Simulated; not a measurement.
# B2Ni4, a composed functional: a self-consistent calculation at fixed positions

Program: an electronic-structure code (development build), plane waves with its own PAW datasets. The cell matches entry 1511265 of the Crystallography Open Database, at 1.035 times its volume per atom.

## Input

Lengths are in Å, energies in eV and positions fractional. Keys for the starting density, mixing and convergence are left out.

```yaml
crystal:
  lattice:
    - [-2.52404025, 2.52404025, 2.14778581]
    - [2.52404025, -2.52404025, 2.14778581]
    - [2.52404025, 2.52404025, -2.14778581]
  atoms:
    - { symbol: B, position: [0.25, 0.25, 0.0] }
    - { symbol: B, position: [0.75, 0.75, 0.0] }
    - { symbol: Ni, position: [0.6677, 0.1677, 0.8354] }
    - { symbol: Ni, position: [0.1677, 0.3323, 0.5] }
    - { symbol: Ni, position: [0.3323, 0.8323, 0.1646] }
    - { symbol: Ni, position: [0.8323, 0.6677, 0.5] }
kpoints:
  mp_grid: { grid: [6, 6, 5], shift: [0.0, 0.0, 0.0] }
magnetization:
  spin_polarized: false
scf:
  occupations: { method: tetrahedron }
  lower_state_search: "off"
hamiltonian:
  pseudopotentials: { kind: paw }
  xc:
    exchange: { pbe: { weight: 1.0, kappa: 0.747, mu: 0.1671 } }
    correlation: pbe
basis:
  ecutwfc: 420
```

## Result

- Free energy: -23581.4874 eV per cell, -3930.2479 eV per atom (its zero depends on the PAW datasets)
- Valence electrons: 78
- k-points at the start of the run: 55
- Spin: not polarised

Electrons near each atom are the smooth valence density's integral over a sphere (radii in Å: B 1.15, Ni 1.38). The spheres may overlap, only waves up to 11 Å⁻¹ are summed, and the values aren't ionic charges.

| Atom | Electrons |
|---|---|
| B 1 | 3.01 |
| B 2 | 3.01 |
| Ni 3 | 18.23 |
| Ni 4 | 18.23 |
| Ni 5 | 18.23 |
| Ni 6 | 18.23 |

Long-wave Fourier components of the smooth valence density, as its integral over the cell times exp(-iG·r), in electrons:

| h k l | d, Å | Re | Im |
|---|---|---|---|
| 0 0 1 | 3.570 | -11.0 | 0.00 |
| 1 -1 0 | 3.570 | -11.0 | 0.00 |
| 1 -1 1 | 2.524 | -23.4 | 0.00 |
| 1 -1 -1 | 2.524 | -23.4 | 0.00 |
| 1 1 -1 | 2.148 | 42.9 | 0.00 |
| 0 1 1 | 1.998 | 31.1 | 0.00 |
| 0 1 -2 | 1.998 | -31.1 | 0.00 |
| 1 0 1 | 1.998 | -31.1 | 0.00 |
| 1 0 -2 | 1.998 | 31.1 | 0.00 |
| 2 -1 0 | 1.998 | 31.1 | 0.00 |
| 1 -2 0 | 1.998 | -31.1 | 0.00 |
| 1 -2 1 | 1.998 | 31.1 | 0.00 |
| 2 -1 -1 | 1.998 | -31.1 | 0.00 |
| 0 2 -1 | 1.840 | -10.1 | 0.00 |

This state isn't known to be the ground state.
